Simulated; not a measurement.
# C4Er2B4, PBE: a self-consistent calculation at fixed positions

Program: an electronic-structure code (development build), plane waves with its own PAW datasets. The cell is a known structure type with other elements put in, at an estimated volume. It was generated, and needn't be a real material.

## Input

Lengths are in Å, energies in eV and positions fractional. Keys for the starting density, mixing and convergence are left out.

```yaml
crystal:
  lattice:
    - [5.283492, 0.0, 0.0]
    - [0.0, 5.283492, 0.0]
    - [0.0, 0.0, 3.745523]
  atoms:
    - { symbol: C, position: [0.1601, 0.6601, 0.5] }
    - { symbol: C, position: [0.3399, 0.1601, 0.5] }
    - { symbol: C, position: [0.8399, 0.3399, 0.5] }
    - { symbol: C, position: [0.6601, 0.8399, 0.5] }
    - { symbol: Er, position: [0.0, 0.0, 0.0] }
    - { symbol: Er, position: [0.5, 0.5, 0.0] }
    - { symbol: B, position: [0.3618, 0.8618, 0.5] }
    - { symbol: B, position: [0.1382, 0.3618, 0.5] }
    - { symbol: B, position: [0.6382, 0.1382, 0.5] }
    - { symbol: B, position: [0.8618, 0.6382, 0.5] }
kpoints:
  mp_grid: { grid: [4, 4, 5], shift: [0.5, 0.5, 0.0] }
magnetization:
  spin_polarized: false
scf:
  occupations: { method: fermi_dirac }
  lower_state_search: "off"
hamiltonian:
  pseudopotentials: { kind: paw }
  xc: pbe
basis:
  ecutwfc: 420
```

## Result

- Free energy: -25803.6879 eV per cell, -2580.3688 eV per atom (its zero depends on the PAW datasets)
- Energy extrapolated to zero smearing: -25803.1478 eV per cell
- Valence electrons: 72
- k-points at the start of the run: 9
- Spin: not polarised

Electrons near each atom are the smooth valence density's integral over a sphere (radii in Å: C 1.06, Er 1.40, B 1.15). The spheres may overlap, only waves up to 11 Å⁻¹ are summed, and the values aren't ionic charges.

| Atom | Electrons |
|---|---|
| C 1 | 4.36 |
| C 2 | 4.36 |
| C 3 | 4.36 |
| C 4 | 4.36 |
| Er 5 | 20.06 |
| Er 6 | 20.06 |
| B 7 | 3.92 |
| B 8 | 3.92 |
| B 9 | 3.92 |
| B 10 | 3.92 |

Long-wave Fourier components of the smooth valence density, as its integral over the cell times exp(-iG·r), in electrons:

| h k l | d, Å | Re | Im |
|---|---|---|---|
| 0 0 1 | 3.745 | 13.9 | 0.00 |
| 1 1 0 | 3.736 | 26.6 | 0.00 |
| 1 -1 0 | 3.736 | 26.6 | 0.00 |
| 1 1 1 | 2.645 | 31.0 | 0.00 |
| 1 1 -1 | 2.645 | 31.0 | 0.00 |
| 1 -1 1 | 2.645 | 31.0 | 0.00 |
| 1 -1 -1 | 2.645 | 31.0 | 0.00 |
| 0 2 0 | 2.642 | 22.1 | 0.00 |
| 2 0 0 | 2.642 | 22.1 | 0.00 |
| 1 2 0 | 2.363 | -2.84 | 0.00 |
| 1 -2 0 | 2.363 | 2.84 | 0.00 |
| 2 1 0 | 2.363 | 2.84 | 0.00 |
| 2 -1 0 | 2.363 | -2.84 | 0.00 |
| 0 2 1 | 2.159 | 25.5 | 0.00 |

This state isn't known to be the ground state.
